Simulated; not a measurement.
# SbK3O4, PBE: a self-consistent calculation at fixed positions

Program: an electronic-structure code (development build), plane waves with its own PAW datasets. The cell is a known structure type with other elements put in, at an estimated volume. It was generated, and needn't be a real material.

## Input

Lengths are in Å, energies in eV and positions fractional. Keys for the starting density, mixing and convergence are left out.

```yaml
crystal:
  lattice:
    - [-3.045395, 3.045395, 4.16495]
    - [3.045395, -3.045395, 4.16495]
    - [3.045395, 3.045395, -4.16495]
  atoms:
    - { symbol: Sb, position: [0.0, 0.0, 0.0] }
    - { symbol: K, position: [0.75, 0.25, 0.5] }
    - { symbol: K, position: [0.25, 0.75, 0.5] }
    - { symbol: O, position: [0.2653, 0.2653, 0.3406] }
    - { symbol: O, position: [0.7347, 0.0753, 0.0] }
    - { symbol: O, position: [0.9247, 0.9247, 0.6594] }
    - { symbol: O, position: [0.0753, 0.7347, 0.0] }
    - { symbol: K, position: [0.5, 0.5, 0.0] }
kpoints:
  mp_grid: { grid: [4, 4, 4], shift: [0.0, 0.0, 0.0] }
magnetization:
  spin_polarized: false
scf:
  occupations: { method: fermi_dirac }
  lower_state_search: "off"
hamiltonian:
  pseudopotentials: { kind: paw }
  xc: pbe
basis:
  ecutwfc: 420
```

## Result

- Free energy: -13364.8580 eV per cell, -1670.6073 eV per atom (its zero depends on the PAW datasets)
- Energy extrapolated to zero smearing: -13364.8580 eV per cell
- Valence electrons: 66
- k-points at the start of the run: 13
- Spin: not polarised

Electrons near each atom are the smooth valence density's integral over a sphere (radii in Å: Sb 1.40, K 1.40, O 0.95). The spheres may overlap, only waves up to 11 Å⁻¹ are summed, and the values aren't ionic charges.

| Atom | Electrons |
|---|---|
| Sb 1 | 16.68 |
| K 2 | 7.91 |
| K 3 | 7.91 |
| O 4 | 5.93 |
| O 5 | 5.93 |
| O 6 | 5.93 |
| O 7 | 5.93 |
| K 8 | 7.80 |

Long-wave Fourier components of the smooth valence density, as its integral over the cell times exp(-iG·r), in electrons:

| h k l | d, Å | Re | Im |
|---|---|---|---|
| 0 1 0 | 4.917 | 13.7 | 0.00 |
| 0 1 -1 | 4.917 | 13.7 | 0.00 |
| 1 0 0 | 4.917 | 13.7 | 0.00 |
| 1 0 -1 | 4.917 | 13.7 | 0.00 |
| 0 0 1 | 4.307 | 9.27 | 0.00 |
| 1 -1 0 | 4.307 | 9.27 | 0.00 |
| 1 1 -1 | 4.165 | 12.2 | 0.00 |
| 1 -1 1 | 3.045 | 14.1 | 0.00 |
| 1 -1 -1 | 3.045 | 14.1 | 0.00 |
| 0 2 -1 | 2.994 | 25.5 | -13.4 |
| 1 1 0 | 2.994 | 25.5 | 13.4 |
| 1 1 -2 | 2.994 | 25.5 | 13.4 |
| 2 0 -1 | 2.994 | 25.5 | -13.4 |
| 1 -2 1 | 2.589 | -0.18 | 6.93 |

This state isn't known to be the ground state.
